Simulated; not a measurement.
# Dy4Si4Ba2, PBE: a self-consistent calculation at fixed positions

Program: an electronic-structure code (development build), plane waves with its own PAW datasets. The cell is a slab in vacuum. It was generated, and needn't be a real material.

## Input

Lengths are in Å, energies in eV and positions fractional. Keys for the starting density, mixing and convergence are left out.

```yaml
crystal:
  lattice:
    - [7.487959, 0.0, 0.0]
    - [0.011134, -7.471937, 0.0]
    - [0.0, 0.0, 12.237655]
  atoms:
    - { symbol: Dy, position: [0.686319, 0.170289, 0.101558] }
    - { symbol: Dy, position: [0.179262, 0.32615, 0.094042] }
    - { symbol: Dy, position: [0.314256, 0.800581, 0.094011] }
    - { symbol: Dy, position: [0.831199, 0.677383, 0.100754] }
    - { symbol: Si, position: [0.122402, 0.640704, 0.300743] }
    - { symbol: Si, position: [0.626774, 0.877125, 0.283437] }
    - { symbol: Si, position: [0.886, 0.372534, 0.289929] }
    - { symbol: Si, position: [0.365003, 0.118699, 0.271576] }
    - { symbol: Ba, position: [0.99, 0.008718, 0.295221] }
    - { symbol: Ba, position: [0.485358, 0.501772, 0.285762] }
kpoints:
  mp_grid: { grid: [3, 3, 1], shift: [0.0, 0.5, 0.0] }
magnetization:
  spin_polarized: false
scf:
  occupations: { method: fermi_dirac }
  lower_state_search: "off"
hamiltonian:
  pseudopotentials: { kind: paw }
  xc: pbe
basis:
  ecutwfc: 420
```

## Result

- Free energy: -56845.4023 eV per cell, -5684.5402 eV per atom (its zero depends on the PAW datasets)
- Energy extrapolated to zero smearing: -56843.7206 eV per cell
- Valence electrons: 116
- k-points at the start of the run: 5
- Spin: not polarised

Electrons near each atom are the smooth valence density's integral over a sphere (radii in Å: Dy 1.40, Si 1.40, Ba 1.40). The spheres may overlap, only waves up to 11 Å⁻¹ are summed, and the values aren't ionic charges.

| Atom | Electrons |
|---|---|
| Dy 1 | 17.84 |
| Dy 2 | 17.85 |
| Dy 3 | 17.84 |
| Dy 4 | 17.84 |
| Si 5 | 3.08 |
| Si 6 | 3.11 |
| Si 7 | 3.09 |
| Si 8 | 3.12 |
| Ba 9 | 7.55 |
| Ba 10 | 7.50 |

Long-wave Fourier components of the smooth valence density, as its integral over the cell times exp(-iG·r), in electrons:

| h k l | d, Å | Re | Im |
|---|---|---|---|
| 0 0 1 | 12.238 | 54.8 | -77.0 |
| 1 0 0 | 7.488 | 2.89 | -1.01 |
| 0 1 0 | 7.472 | -1.60 | 1.42 |
| 1 0 1 | 6.387 | 1.40 | -2.70 |
| 1 0 -1 | 6.387 | 0.55 | 0.32 |
| 0 1 1 | 6.377 | -1.11 | 1.59 |
| 0 1 -1 | 6.377 | -2.27 | 0.35 |
| 0 0 2 | 6.119 | -0.62 | -53.4 |
| 1 1 0 | 5.293 | -2.43 | 3.93 |
| 1 -1 0 | 5.285 | -5.74 | 4.10 |
| 1 1 1 | 4.858 | -7.57 | 0.90 |
| 1 1 -1 | 4.858 | -13.0 | 3.57 |
| 1 -1 1 | 4.852 | -9.88 | 2.41 |
| 1 -1 -1 | 4.852 | -14.5 | 1.48 |

This state isn't known to be the ground state.
